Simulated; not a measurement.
# NdMn2Si2, r2SCAN: a self-consistent calculation at fixed positions

Program: an electronic-structure code (development build), plane waves with its own PAW datasets. The cell matches entry 1539058 of the Crystallography Open Database, at 1.045 times its volume per atom.

## Input

Lengths are in Å, energies in eV and positions fractional. Keys for the starting density, mixing and convergence are left out.

```yaml
crystal:
  lattice:
    - [-2.0350368, 2.0350368, 5.3537044]
    - [2.0350368, -2.0350368, 5.3537044]
    - [2.0350368, 2.0350368, -5.3537044]
  atoms:
    - { symbol: Nd, position: [0.0, 0.0, 0.0] }
    - { symbol: Mn, position: [0.75, 0.25, 0.5] }
    - { symbol: Mn, position: [0.25, 0.75, 0.5] }
    - { symbol: Si, position: [0.378, 0.378, 0.0] }
    - { symbol: Si, position: [0.622, 0.622, 0.0] }
kpoints:
  mp_grid: { grid: [5, 5, 6], shift: [0.0, 0.0, 0.0] }
magnetization:
  spin_polarized: false
scf:
  occupations: { method: fermi_dirac }
  lower_state_search: standard
hamiltonian:
  pseudopotentials: { kind: paw }
  xc: r2scan
basis:
  ecutwfc: 500
```

## Result

- Free energy: -16429.4882 eV per cell, -3285.8976 eV per atom (its zero depends on the PAW datasets)
- Energy extrapolated to zero smearing: -16429.2228 eV per cell
- Valence electrons: 52
- k-points at the start of the run: 76 (the crystal's symmetry wasn't imposed)
- Spin: not polarised

Electrons near each atom are the smooth valence density's integral over a sphere (radii in Å: Nd 1.40, Mn 1.40, Si 1.40). The spheres may overlap, only waves up to 11 Å⁻¹ are summed, and the values aren't ionic charges.

| Atom | Electrons |
|---|---|
| Nd 1 | 11.47 |
| Mn 2 | 14.57 |
| Mn 3 | 14.57 |
| Si 4 | 3.56 |
| Si 5 | 3.56 |

Long-wave Fourier components of the smooth valence density, as its integral over the cell times exp(-iG·r), in electrons:

| h k l | d, Å | Re | Im |
|---|---|---|---|
| 1 1 -1 | 5.354 | -15.7 | 0.00 |
| 0 1 0 | 3.804 | 5.77 | 0.00 |
| 0 1 -1 | 3.804 | 5.78 | 0.00 |
| 1 0 0 | 3.804 | 5.78 | 0.00 |
| 1 0 -1 | 3.804 | 5.77 | 0.00 |
| 0 0 1 | 2.878 | -12.2 | 0.00 |
| 1 -1 0 | 2.878 | -12.2 | 0.00 |
| 1 2 -2 | 2.683 | 6.56 | 0.00 |
| 1 2 -1 | 2.683 | 6.58 | 0.00 |
| 2 1 -2 | 2.683 | 6.58 | 0.00 |
| 2 1 -1 | 2.683 | 6.56 | 0.00 |
| 2 2 -2 | 2.677 | 23.2 | 0.00 |
| 0 2 -1 | 2.535 | 23.5 | 0.00 |
| 1 1 0 | 2.535 | 23.5 | 0.00 |

This state isn't known to be the ground state.
